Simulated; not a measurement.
# Ca4C8, r2SCAN: a self-consistent calculation at fixed positions

Program: an electronic-structure code (development build), plane waves with its own PAW datasets. The cell is strained, with displaced atoms. It was generated, and needn't be a real material.

## Input

Lengths are in Å, energies in eV and positions fractional. Keys for the starting density, mixing and convergence are left out.

```yaml
crystal:
  lattice:
    - [5.58838, -0.092323, -0.187894]
    - [-0.092323, 5.683675, 0.024643]
    - [-0.187894, 0.024643, 5.71586]
  atoms:
    - { symbol: Ca, position: [0.280841, 0.244645, 0.256744] }
    - { symbol: Ca, position: [0.750046, 0.757804, 0.256163] }
    - { symbol: Ca, position: [0.205511, 0.722525, 0.748989] }
    - { symbol: Ca, position: [0.750127, 0.266082, 0.788822] }
    - { symbol: C, position: [0.88188, 0.895819, 0.911378] }
    - { symbol: C, position: [0.143604, 0.11075, 0.888666] }
    - { symbol: C, position: [0.898019, 0.099041, 0.08639] }
    - { symbol: C, position: [0.082804, 0.890042, 0.113019] }
    - { symbol: C, position: [0.590902, 0.615947, 0.613467] }
    - { symbol: C, position: [0.386363, 0.412946, 0.614385] }
    - { symbol: C, position: [0.592836, 0.400199, 0.407034] }
    - { symbol: C, position: [0.386886, 0.610072, 0.398097] }
kpoints:
  mp_grid: { grid: [3, 3, 3], shift: [0.5, 0.0, 0.0] }
magnetization:
  spin_polarized: false
scf:
  occupations: { method: fermi_dirac }
  lower_state_search: "off"
hamiltonian:
  pseudopotentials: { kind: paw }
  xc: r2scan
basis:
  ecutwfc: 500
```

## Result

- Free energy: -9286.8917 eV per cell, -773.9076 eV per atom (its zero depends on the PAW datasets)
- Energy extrapolated to zero smearing: -9286.8916 eV per cell
- Valence electrons: 72
- k-points at the start of the run: 14
- Spin: not polarised

Electrons near each atom are the smooth valence density's integral over a sphere (radii in Å: Ca 1.40, C 1.06). The spheres may overlap, only waves up to 11 Å⁻¹ are summed, and the values aren't ionic charges.

| Atom | Electrons |
|---|---|
| Ca 1 | 9.00 |
| Ca 2 | 8.86 |
| Ca 3 | 8.76 |
| Ca 4 | 8.89 |
| C 5 | 4.22 |
| C 6 | 3.67 |
| C 7 | 4.25 |
| C 8 | 4.16 |
| C 9 | 4.12 |
| C 10 | 4.14 |
| C 11 | 4.05 |
| C 12 | 4.10 |

Long-wave Fourier components of the smooth valence density, as its integral over the cell times exp(-iG·r), in electrons:

| h k l | d, Å | Re | Im |
|---|---|---|---|
| 0 0 1 | 5.706 | 1.48 | 0.32 |
| 0 1 0 | 5.681 | -1.64 | 0.61 |
| 1 0 0 | 5.577 | 0.13 | -0.34 |
| 1 0 -1 | 4.127 | 14.9 | 0.31 |
| 1 -1 0 | 4.046 | 15.5 | -1.83 |
| 0 1 1 | 4.040 | 15.5 | -4.87 |
| 0 1 -1 | 4.012 | 14.7 | 0.80 |
| 1 1 0 | 3.917 | 13.4 | 4.39 |
| 1 0 1 | 3.863 | 14.9 | 4.60 |
| 1 -1 -1 | 3.386 | -1.11 | 18.6 |
| 1 1 -1 | 3.294 | 1.16 | -17.8 |
| 1 -1 1 | 3.221 | -1.71 | -19.2 |
| 1 1 1 | 3.168 | 0.95 | 17.9 |
| 0 0 2 | 2.853 | -17.1 | 3.15 |

This state isn't known to be the ground state.
